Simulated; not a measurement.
# Cs2InNaAs6, PBE: a self-consistent calculation at fixed positions

Program: an electronic-structure code (development build), plane waves with its own PAW datasets. The cell is a known structure type with other elements put in, at an estimated volume. It was generated, and needn't be a real material.

## Input

Lengths are in Å, energies in eV and positions fractional. Keys for the starting density, mixing and convergence are left out.

```yaml
crystal:
  lattice:
    - [0.0, 4.809148, 4.809148]
    - [4.809148, 0.0, 4.809148]
    - [4.809148, 4.809148, 0.0]
  atoms:
    - { symbol: Cs, position: [0.25, 0.25, 0.25] }
    - { symbol: Cs, position: [0.75, 0.75, 0.75] }
    - { symbol: In, position: [0.0, 0.0, 0.0] }
    - { symbol: Na, position: [0.5, 0.5, 0.5] }
    - { symbol: As, position: [0.771, 0.229, 0.229] }
    - { symbol: As, position: [0.229, 0.771, 0.229] }
    - { symbol: As, position: [0.229, 0.771, 0.771] }
    - { symbol: As, position: [0.771, 0.229, 0.771] }
    - { symbol: As, position: [0.229, 0.229, 0.771] }
    - { symbol: As, position: [0.771, 0.771, 0.229] }
kpoints:
  mp_grid: { grid: [3, 3, 3], shift: [0.0, 0.0, 0.0] }
magnetization:
  spin_polarized: false
scf:
  occupations: { method: fermi_dirac }
  lower_state_search: "off"
hamiltonian:
  pseudopotentials: { kind: paw }
  xc: pbe
basis:
  ecutwfc: 420
```

## Result

- Free energy: -47549.0961 eV per cell, -4754.9096 eV per atom (its zero depends on the PAW datasets)
- Energy extrapolated to zero smearing: -47548.9579 eV per cell
- Valence electrons: 130
- k-points at the start of the run: 4
- Spin: not polarised

Electrons near each atom are the smooth valence density's integral over a sphere (radii in Å: Cs 1.40, In 1.40, Na 1.40, As 1.40). The spheres may overlap, only waves up to 11 Å⁻¹ are summed, and the values aren't ionic charges.

| Atom | Electrons |
|---|---|
| Cs 1 | 6.76 |
| Cs 2 | 6.76 |
| In 3 | 13.22 |
| Na 4 | 8.74 |
| As 5 | 14.19 |
| As 6 | 14.19 |
| As 7 | 14.19 |
| As 8 | 14.19 |
| As 9 | 14.19 |
| As 10 | 14.19 |

Long-wave Fourier components of the smooth valence density, as its integral over the cell times exp(-iG·r), in electrons:

| h k l | d, Å | Re | Im |
|---|---|---|---|
| 0 0 1 | 5.553 | 13.1 | 0.00 |
| 0 1 0 | 5.553 | 13.1 | 0.00 |
| 1 0 0 | 5.553 | 13.1 | 0.00 |
| 1 1 1 | 5.553 | 13.1 | 0.00 |
| 0 1 1 | 4.809 | 32.5 | 0.00 |
| 1 0 1 | 4.809 | 32.5 | 0.00 |
| 1 1 0 | 4.809 | 32.5 | 0.00 |
| 0 1 -1 | 3.401 | 2.53 | 0.00 |
| 1 0 -1 | 3.401 | 2.53 | 0.00 |
| 1 1 2 | 3.401 | 2.53 | 0.00 |
| 1 2 1 | 3.401 | 2.53 | 0.00 |
| 1 -1 0 | 3.401 | 2.53 | 0.00 |
| 2 1 1 | 3.401 | 2.53 | 0.00 |
| 0 1 2 | 2.900 | -1.67 | 0.00 |

This state isn't known to be the ground state.
